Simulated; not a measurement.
# Zn12Fe12, r2SCAN: a self-consistent calculation at fixed positions

Program: an electronic-structure code (development build), plane waves with its own PAW datasets. The cell is disordered. It was generated, and needn't be a real material.

## Input

Lengths are in Å, energies in eV and positions fractional. Keys for the starting density, mixing and convergence are left out.

```yaml
crystal:
  lattice:
    - [6.922287, -0.518586, 0.792971]
    - [0.424122, 6.167406, 0.311719]
    - [0.75094, 0.558062, 6.98743]
  atoms:
    - { symbol: Zn, position: [0.644277, 0.816235, 0.086948] }
    - { symbol: Zn, position: [0.897363, 0.65122, 0.842755] }
    - { symbol: Zn, position: [0.366844, 0.961736, 0.769851] }
    - { symbol: Zn, position: [0.549548, 0.353834, 0.197442] }
    - { symbol: Zn, position: [0.122432, 0.169666, 0.681807] }
    - { symbol: Zn, position: [0.440794, 0.279779, 0.56667] }
    - { symbol: Zn, position: [0.524196, 0.664124, 0.867902] }
    - { symbol: Zn, position: [0.45813, 0.298574, 0.919647] }
    - { symbol: Zn, position: [0.943278, 0.971212, 0.953543] }
    - { symbol: Zn, position: [0.010427, 0.327286, 0.964514] }
    - { symbol: Zn, position: [0.283078, 0.542414, 0.286374] }
    - { symbol: Zn, position: [0.422315, 0.012883, 0.296477] }
    - { symbol: Fe, position: [0.793294, 0.551696, 0.271485] }
    - { symbol: Fe, position: [0.119637, 0.670619, 0.044869] }
    - { symbol: Fe, position: [0.69576, 0.468635, 0.63621] }
    - { symbol: Fe, position: [0.496097, 0.681144, 0.455446] }
    - { symbol: Fe, position: [0.189227, 0.846209, 0.56001] }
    - { symbol: Fe, position: [0.02149, 0.271046, 0.318165] }
    - { symbol: Fe, position: [0.033889, 0.50758, 0.557092] }
    - { symbol: Fe, position: [0.269389, 0.529589, 0.752294] }
    - { symbol: Fe, position: [0.989795, 0.827882, 0.336073] }
    - { symbol: Fe, position: [0.759364, 0.075846, 0.243997] }
    - { symbol: Fe, position: [0.684809, 0.933663, 0.587096] }
    - { symbol: Fe, position: [0.216372, 0.038453, 0.077967] }
kpoints:
  mp_grid: { grid: [3, 3, 3], shift: [0.0, 0.0, 0.0] }
magnetization:
  spin_polarized: false
scf:
  occupations: { method: tetrahedron }
  lower_state_search: "off"
hamiltonian:
  pseudopotentials: { kind: paw }
  xc: r2scan
basis:
  ecutwfc: 500
```

## Result

- Free energy: -93712.8895 eV per cell, -3904.7037 eV per atom (its zero depends on the PAW datasets)
- Valence electrons: 336
- k-points at the start of the run: 14
- Spin: not polarised

Electrons near each atom are the smooth valence density's integral over a sphere (radii in Å: Zn 1.40, Fe 1.40). The spheres may overlap, only waves up to 11 Å⁻¹ are summed, and the values aren't ionic charges.

| Atom | Electrons |
|---|---|
| Zn 1 | 11.94 |
| Zn 2 | 11.93 |
| Zn 3 | 12.14 |
| Zn 4 | 11.99 |
| Zn 5 | 12.06 |
| Zn 6 | 11.98 |
| Zn 7 | 12.09 |
| Zn 8 | 11.88 |
| Zn 9 | 12.15 |
| Zn 10 | 11.96 |
| Zn 11 | 11.90 |
| Zn 12 | 12.00 |
| Fe 13 | 16.00 |
| Fe 14 | 16.14 |
| Fe 15 | 15.98 |
| Fe 16 | 16.18 |
| Fe 17 | 16.18 |
| Fe 18 | 15.75 |
| Fe 19 | 16.29 |
| Fe 20 | 16.38 |
| Fe 21 | 16.06 |
| Fe 22 | 16.18 |
| Fe 23 | 15.58 |
| Fe 24 | 16.12 |

Long-wave Fourier components of the smooth valence density, as its integral over the cell times exp(-iG·r), in electrons:

| h k l | d, Å | Re | Im |
|---|---|---|---|
| 1 0 0 | 6.825 | 10.5 | -16.3 |
| 0 0 1 | 6.822 | -13.6 | -10.3 |
| 0 1 0 | 6.129 | -14.1 | 23.4 |
| 1 0 1 | 5.443 | 33.7 | -17.1 |
| 0 1 1 | 4.912 | 6.62 | -22.8 |
| 1 -1 0 | 4.630 | 4.54 | -5.64 |
| 1 1 0 | 4.493 | -5.82 | -2.05 |
| 1 0 -1 | 4.379 | -12.2 | 6.86 |
| 0 1 -1 | 4.273 | 16.0 | 10.5 |
| 1 1 1 | 4.258 | 6.43 | -2.20 |
| 1 -1 1 | 3.905 | 15.2 | 0.35 |
| 1 -1 -1 | 3.762 | 11.9 | -11.5 |
| 2 0 0 | 3.412 | 18.3 | -19.6 |
| 0 0 2 | 3.411 | -11.5 | -9.13 |

This state isn't known to be the ground state.
